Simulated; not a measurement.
# Cl2Ag5S4PSe, a composed functional: a self-consistent calculation at fixed positions

Program: an electronic-structure code (development build), plane waves with its own PAW datasets. The cell is a crystal's, with a point defect. It was generated, and needn't be a real material.

## Input

Lengths are in Å, energies in eV and positions fractional. Keys for the starting density, mixing and convergence are left out.

```yaml
crystal:
  lattice:
    - [-7.633571, 0.007868, -0.006939]
    - [0.005861, 0.007859, 6.461553]
    - [-0.002986, 5.725523, 3.237773]
  atoms:
    - { symbol: Cl, position: [0.493578, 0.294857, 0.646717] }
    - { symbol: Cl, position: [0.501026, 0.933086, 0.359151] }
    - { symbol: Ag, position: [0.777164, 0.685213, 0.383541] }
    - { symbol: Ag, position: [0.212042, 0.050145, 0.619847] }
    - { symbol: Ag, position: [0.227054, 0.669173, 0.390557] }
    - { symbol: Ag, position: [0.777112, 0.074817, 0.609942] }
    - { symbol: S, position: [0.000849, 0.124255, 0.281197] }
    - { symbol: S, position: [0.001425, 0.413088, 0.707236] }
    - { symbol: Ag, position: [0.504258, 0.392906, 0.999125] }
    - { symbol: S, position: [0.767712, 0.647832, 0.994518] }
    - { symbol: S, position: [0.22702, 0.644446, 0.998104] }
    - { symbol: P, position: [0.995391, 0.467857, 0.985175] }
    - { symbol: Se, position: [0.773309, 0.169496, 0.974701] }
kpoints:
  mp_grid: { grid: [3, 3, 3], shift: [0.0, 0.5, 0.5] }
magnetization:
  spin_polarized: false
scf:
  occupations: { method: fermi_dirac }
  lower_state_search: "off"
hamiltonian:
  pseudopotentials: { kind: paw }
  xc: { exchange: pbe, correlation: vwn5 }
total_charge: 1
basis:
  ecutwfc: 420
```

## Result

- Free energy: -50380.7032 eV per cell, -3875.4387 eV per atom (its zero depends on the PAW datasets)
- Energy extrapolated to zero smearing: -50380.6194 eV per cell
- Valence electrons: 153
- k-points at the start of the run: 14
- Spin: not polarised

Electrons near each atom are the smooth valence density's integral over a sphere (radii in Å: Cl 1.28, Ag 1.40, S 1.32, P 1.39, Se 1.40). The spheres may overlap, only waves up to 11 Å⁻¹ are summed, and the values aren't ionic charges.

| Atom | Electrons |
|---|---|
| Cl 1 | 6.19 |
| Cl 2 | 6.20 |
| Ag 3 | 17.89 |
| Ag 4 | 17.88 |
| Ag 5 | 17.87 |
| Ag 6 | 17.90 |
| S 7 | 5.41 |
| S 8 | 5.53 |
| Ag 9 | 17.96 |
| S 10 | 5.40 |
| S 11 | 5.38 |
| P 12 | 5.39 |
| Se 13 | 15.00 |

Long-wave Fourier components of the smooth valence density, as its integral over the cell times exp(-iG·r), in electrons:

| h k l | d, Å | Re | Im |
|---|---|---|---|
| 1 0 0 | 7.633 | 0.55 | 15.2 |
| 0 0 1 | 5.722 | -16.0 | 3.21 |
| 0 1 1 | 5.632 | 5.68 | -7.68 |
| 0 1 0 | 5.621 | 3.56 | -7.63 |
| 1 0 1 | 4.583 | -14.4 | 14.6 |
| 1 0 -1 | 4.574 | -12.6 | 12.0 |
| 1 -1 -1 | 4.533 | -2.97 | -1.88 |
| 1 -1 0 | 4.532 | -3.53 | -1.45 |
| 1 1 1 | 4.531 | 18.1 | 18.2 |
| 1 1 0 | 4.521 | 22.4 | 14.9 |
| 2 0 0 | 3.817 | -39.8 | 1.86 |
| 0 1 2 | 3.288 | -45.8 | -35.8 |
| 0 1 -1 | 3.281 | -49.1 | -38.7 |
| 0 2 1 | 3.231 | -9.07 | 44.1 |

This state isn't known to be the ground state.
